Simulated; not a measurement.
# B4Ir4Ca2, PBE: a self-consistent calculation at fixed positions

Program: an electronic-structure code (development build), plane waves with its own PAW datasets. The cell matches entry 7209442 of the Crystallography Open Database, at 1.034 times its volume per atom.

## Input

Lengths are in Å, energies in eV and positions fractional. Keys for the starting density, mixing and convergence are left out.

```yaml
crystal:
  lattice:
    - [0.0, 4.680352, 2.97142]
    - [0.0, -4.680352, 2.97142]
    - [5.423586, 0.0, -2.97142]
  atoms:
    - { symbol: B, position: [0.3202, 0.6798, 1.0] }
    - { symbol: B, position: [0.6798, 0.3202, 0.0] }
    - { symbol: B, position: [0.4298, 0.5702, 0.5] }
    - { symbol: B, position: [0.0702, 0.9298, 0.5] }
    - { symbol: Ir, position: [0.371, 0.371, 0.742] }
    - { symbol: Ir, position: [0.629, 0.629, 0.258] }
    - { symbol: Ir, position: [0.379, 0.879, 0.758] }
    - { symbol: Ir, position: [0.121, 0.621, 0.242] }
    - { symbol: Ca, position: [0.0, 0.0, 0.0] }
    - { symbol: Ca, position: [0.75, 0.25, 0.5] }
kpoints:
  mp_grid: { grid: [4, 4, 4], shift: [0.5, 0.5, 0.0] }
magnetization:
  spin_polarized: false
scf:
  occupations: { method: fermi_dirac }
  lower_state_search: "off"
hamiltonian:
  pseudopotentials: { kind: paw }
  xc: pbe
basis:
  ecutwfc: 420
```

## Result

- Free energy: -52005.3589 eV per cell, -5200.5359 eV per atom (its zero depends on the PAW datasets)
- Energy extrapolated to zero smearing: -52005.3242 eV per cell
- Valence electrons: 100
- k-points at the start of the run: 15
- Spin: not polarised

Electrons near each atom are the smooth valence density's integral over a sphere (radii in Å: B 1.15, Ir 1.40, Ca 1.40). The spheres may overlap, only waves up to 11 Å⁻¹ are summed, and the values aren't ionic charges.

| Atom | Electrons |
|---|---|
| B 1 | 3.12 |
| B 2 | 3.12 |
| B 3 | 3.12 |
| B 4 | 3.12 |
| Ir 5 | 16.36 |
| Ir 6 | 16.36 |
| Ir 7 | 16.36 |
| Ir 8 | 16.36 |
| Ca 9 | 8.46 |
| Ca 10 | 8.46 |

Long-wave Fourier components of the smooth valence density, as its integral over the cell times exp(-iG·r), in electrons:

| h k l | d, Å | Re | Im |
|---|---|---|---|
| 0 1 0 | 4.554 | -12.8 | 12.8 |
| 0 1 -1 | 4.554 | -12.8 | -12.8 |
| 1 0 0 | 4.554 | -12.8 | -12.8 |
| 1 0 -1 | 4.554 | -12.8 | 12.8 |
| 1 -1 1 | 3.543 | 5.86 | 0.00 |
| 1 -1 -1 | 3.543 | 5.86 | 0.00 |
| 0 1 1 | 2.933 | 19.2 | 19.2 |
| 0 1 -2 | 2.933 | 19.2 | -19.2 |
| 1 0 1 | 2.933 | 19.2 | -19.2 |
| 1 0 -2 | 2.933 | 19.2 | 19.2 |
| 0 0 2 | 2.712 | -20.4 | 0.00 |
| 1 -2 0 | 2.677 | -4.94 | 4.94 |
| 1 -2 1 | 2.677 | -4.94 | -4.94 |
| 2 -1 0 | 2.677 | -4.94 | 4.94 |

This state isn't known to be the ground state.
